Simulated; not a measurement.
# PtZn, r2SCAN with spin-orbit coupling: a self-consistent calculation at fixed positions

Program: an electronic-structure code (development build), plane waves with its own PAW datasets. The cell matches entry 1522602 of the Crystallography Open Database, at 1.020 times its volume per atom.

## Input

Lengths are in Å, energies in eV and positions fractional. Keys for the starting density, mixing and convergence are left out.

```yaml
crystal:
  lattice:
    - [2.883266, 0.0, 0.0]
    - [0.0, 2.883266, 0.0]
    - [0.0, 0.0, 3.533612]
  atoms:
    - { symbol: Pt, position: [0.0, 0.0, 0.0] }
    - { symbol: Zn, position: [0.5, 0.5, 0.5] }
kpoints:
  mp_grid: { grid: [6, 6, 5], shift: [0.0, 0.0, 0.0] }
magnetization:
  noncollinear: true
  spin_orbit: true
scf:
  occupations: { method: fermi_dirac }
hamiltonian:
  pseudopotentials: { kind: paw_fr }
  xc: r2scan
basis:
  ecutwfc: 500
```

## Result

- Free energy: -15836.5429 eV per cell, -7918.2714 eV per atom (its zero depends on the PAW datasets)
- Energy extrapolated to zero smearing: -15836.5371 eV per cell
- Valence electrons: 30
- k-points at the start of the run: 30
- Spin: spinor wavefunctions, with every site's spin moment under 0.01 μB

Electrons near each atom are the smooth valence density's integral over a sphere (radii in Å: Pt 1.40, Zn 1.40). The spheres may overlap, only waves up to 11 Å⁻¹ are summed, and the values aren't ionic charges.

| Atom | Electrons |
|---|---|
| Pt 1 | 17.03 |
| Zn 2 | 11.38 |

Long-wave Fourier components of the smooth valence density, as its integral over the cell times exp(-iG·r), in electrons:

| h k l | d, Å | Re | Im |
|---|---|---|---|
| 0 0 1 | 3.534 | 3.26 | 0.00 |
| 0 1 0 | 2.883 | 2.22 | 0.00 |
| 1 0 0 | 2.883 | 2.22 | 0.00 |
| 0 1 1 | 2.234 | 14.6 | 0.00 |
| 0 1 -1 | 2.234 | 14.6 | 0.00 |
| 1 0 1 | 2.234 | 14.6 | 0.00 |
| 1 0 -1 | 2.234 | 14.6 | 0.00 |
| 1 1 0 | 2.039 | 13.1 | 0.00 |
| 1 -1 0 | 2.039 | 13.1 | 0.00 |
| 0 0 2 | 1.767 | 10.7 | 0.00 |
| 1 1 1 | 1.766 | -0.75 | 0.00 |
| 1 1 -1 | 1.766 | -0.75 | 0.00 |
| 1 -1 1 | 1.766 | -0.75 | 0.00 |
| 1 -1 -1 | 1.766 | -0.75 | 0.00 |

This state isn't known to be the ground state.
